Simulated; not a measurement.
# Ni6Cr6As6P, a composed functional: a self-consistent calculation at fixed positions

Program: an electronic-structure code (development build), plane waves with its own PAW datasets. The cell is a crystal's, with a point defect. It was generated, and needn't be a real material.

## Input

Lengths are in Å, energies in eV and positions fractional. Keys for the starting density, mixing and convergence are left out.

```yaml
crystal:
  lattice:
    - [6.242593, 0.005771, 0.030024]
    - [-3.116299, 5.214595, -0.006362]
    - [0.035957, 0.011961, 7.302766]
  atoms:
    - { symbol: Ni, position: [0.257269, 0.028828, 0.014302] }
    - { symbol: Ni, position: [0.239533, 0.99314, 0.480639] }
    - { symbol: Ni, position: [0.751692, 0.70916, 0.003291] }
    - { symbol: Ni, position: [0.76468, 0.772822, 0.496836] }
    - { symbol: Ni, position: [0.996228, 0.270988, 0.007064] }
    - { symbol: Ni, position: [0.00404, 0.241796, 0.490875] }
    - { symbol: Cr, position: [0.567907, 0.018887, 0.253933] }
    - { symbol: Cr, position: [0.54645, 0.967082, 0.776093] }
    - { symbol: Cr, position: [0.386879, 0.400699, 0.247494] }
    - { symbol: Cr, position: [0.435557, 0.421125, 0.757957] }
    - { symbol: Cr, position: [0.990881, 0.585585, 0.258969] }
    - { symbol: Cr, position: [0.990562, 0.538354, 0.743269] }
    - { symbol: As, position: [0.947239, 0.951246, 0.25317] }
    - { symbol: As, position: [0.964665, 0.976337, 0.755083] }
    - { symbol: As, position: [0.369005, 0.689418, 0.992423] }
    - { symbol: As, position: [0.33618, 0.699302, 0.485555] }
    - { symbol: As, position: [0.6585, 0.326762, 0.008275] }
    - { symbol: As, position: [0.74674, 0.356626, 0.500617] }
    - { symbol: P, position: [0.335744, 0.332277, 0.501823] }
kpoints:
  mp_grid: { grid: [4, 4, 3], shift: [0.0, 0.5, 0.0] }
magnetization:
  spin_polarized: false
scf:
  occupations: { method: fermi_dirac, width: 0.088 }
  lower_state_search: "off"
hamiltonian:
  pseudopotentials: { kind: paw }
  xc: { exchange: r2scan, correlation: pbesol }
total_charge: 1
basis:
  ecutwfc: 500
```

## Result

- Free energy: -85407.5555 eV per cell, -4495.1345 eV per atom (its zero depends on the PAW datasets)
- Energy extrapolated to zero smearing: -85407.3300 eV per cell
- Valence electrons: 286
- k-points at the start of the run: 24
- Spin: not polarised

Electrons near each atom are the smooth valence density's integral over a sphere (radii in Å: Ni 1.38, Cr 1.40, As 1.40, P 1.39). The spheres may overlap, only waves up to 11 Å⁻¹ are summed, and the values aren't ionic charges.

| Atom | Electrons |
|---|---|
| Ni 1 | 17.98 |
| Ni 2 | 18.70 |
| Ni 3 | 18.39 |
| Ni 4 | 18.33 |
| Ni 5 | 17.90 |
| Ni 6 | 18.97 |
| Cr 7 | 13.51 |
| Cr 8 | 13.55 |
| Cr 9 | 13.97 |
| Cr 10 | 13.82 |
| Cr 11 | 13.61 |
| Cr 12 | 13.45 |
| As 13 | 14.90 |
| As 14 | 14.46 |
| As 15 | 14.72 |
| As 16 | 14.83 |
| As 17 | 14.95 |
| As 18 | 14.98 |
| P 19 | 8.02 |

Long-wave Fourier components of the smooth valence density, as its integral over the cell times exp(-iG·r), in electrons:

| h k l | d, Å | Re | Im |
|---|---|---|---|
| 0 0 1 | 7.303 | -2.55 | -7.44 |
| 1 0 0 | 5.361 | 16.1 | 4.33 |
| 1 -1 0 | 5.353 | 12.9 | -1.39 |
| 0 1 0 | 5.218 | 10.9 | -0.15 |
| 1 0 1 | 4.343 | -15.8 | -0.11 |
| 1 -1 1 | 4.331 | -4.47 | -5.18 |
| 1 -1 -1 | 4.303 | 6.57 | -4.06 |
| 1 0 -1 | 4.301 | -10.0 | 6.01 |
| 0 1 1 | 4.252 | -5.50 | -7.60 |
| 0 1 -1 | 4.239 | -3.37 | 1.87 |
| 0 0 2 | 3.651 | 50.3 | 9.27 |
| 2 -1 0 | 3.121 | 12.4 | 16.1 |
| 1 1 0 | 3.041 | -2.63 | -25.9 |
| 1 -2 0 | 3.036 | 11.0 | -22.7 |

This state isn't known to be the ground state.
